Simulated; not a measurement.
# ErO4Bi2ClCa2H2Br2, PBE: a self-consistent calculation at fixed positions

Program: an electronic-structure code (development build), plane waves with its own PAW datasets. The cell is a stack of two films. It was generated, and needn't be a real material.

## Input

Lengths are in Å, energies in eV and positions fractional. Keys for the starting density, mixing and convergence are left out.

```yaml
crystal:
  lattice:
    - [8.41845, 0.006944, 0.000282]
    - [-0.003185, -3.859552, 0.001973]
    - [0.000275, -0.004188, 8.182828]
  atoms:
    - { symbol: Er, position: [0.389431, 0.359325, 0.12611] }
    - { symbol: O, position: [0.277359, 0.394455, 0.368734] }
    - { symbol: O, position: [0.241664, 0.875487, 0.117252] }
    - { symbol: O, position: [0.5231, 0.393615, 0.336608] }
    - { symbol: O, position: [0.549158, 0.891315, 0.105943] }
    - { symbol: Bi, position: [0.120007, 0.891335, 0.359271] }
    - { symbol: Bi, position: [0.670294, 0.955593, 0.412141] }
    - { symbol: Cl, position: [0.897973, 0.401687, 0.143857] }
    - { symbol: Ca, position: [0.327316, 0.967101, 0.654549] }
    - { symbol: Ca, position: [0.091073, 0.492448, 0.896376] }
    - { symbol: H, position: [0.215586, 0.610844, 0.673979] }
    - { symbol: H, position: [0.188794, 0.039589, 0.901632] }
    - { symbol: Br, position: [0.85633, 0.045377, 0.63409] }
    - { symbol: Br, position: [0.541475, 0.502945, 0.877495] }
kpoints:
  mp_grid: { grid: [2, 5, 3], shift: [0.5, 0.0, 0.0] }
magnetization:
  spin_polarized: false
scf:
  occupations: { method: fermi_dirac }
  lower_state_search: "off"
hamiltonian:
  pseudopotentials: { kind: paw }
  xc: pbe
basis:
  ecutwfc: 420
```

## Result

- Free energy: -49461.5374 eV per cell, -3532.9670 eV per atom (its zero depends on the PAW datasets)
- Energy extrapolated to zero smearing: -49461.2407 eV per cell
- Valence electrons: 119
- k-points at the start of the run: 15
- Spin: not polarised

Electrons near each atom are the smooth valence density's integral over a sphere (radii in Å: Er 1.40, O 0.95, Bi 1.40, Cl 1.28, Ca 1.40, H 0.66, Br 1.40). The spheres may overlap, only waves up to 11 Å⁻¹ are summed, and the values aren't ionic charges.

| Atom | Electrons |
|---|---|
| Er 1 | 20.41 |
| O 2 | 5.58 |
| O 3 | 5.62 |
| O 4 | 5.60 |
| O 5 | 5.47 |
| Bi 6 | 12.70 |
| Bi 7 | 12.78 |
| Cl 8 | 6.19 |
| Ca 9 | 8.62 |
| Ca 10 | 8.55 |
| H 11 | 0.75 |
| H 12 | 0.68 |
| Br 13 | 6.23 |
| Br 14 | 6.16 |

Long-wave Fourier components of the smooth valence density, as its integral over the cell times exp(-iG·r), in electrons:

| h k l | d, Å | Re | Im |
|---|---|---|---|
| 1 0 0 | 8.418 | -17.6 | -23.8 |
| 0 0 1 | 8.183 | 3.23 | -30.6 |
| 1 0 1 | 5.868 | -14.0 | 0.49 |
| 1 0 -1 | 5.867 | 0.10 | -23.1 |
| 2 0 0 | 4.209 | -1.05 | -0.26 |
| 0 0 2 | 4.091 | -1.24 | -3.02 |
| 0 1 0 | 3.860 | 2.08 | -5.84 |
| 2 0 1 | 3.743 | 13.9 | 10.0 |
| 2 0 -1 | 3.743 | 14.7 | 13.3 |
| 1 0 2 | 3.680 | -8.49 | 18.4 |
| 1 0 -2 | 3.680 | 7.37 | -7.29 |
| 1 -1 0 | 3.511 | 7.29 | -1.81 |
| 1 1 0 | 3.506 | 2.06 | 17.6 |
| 0 1 1 | 3.492 | -29.2 | -5.42 |

This state isn't known to be the ground state.
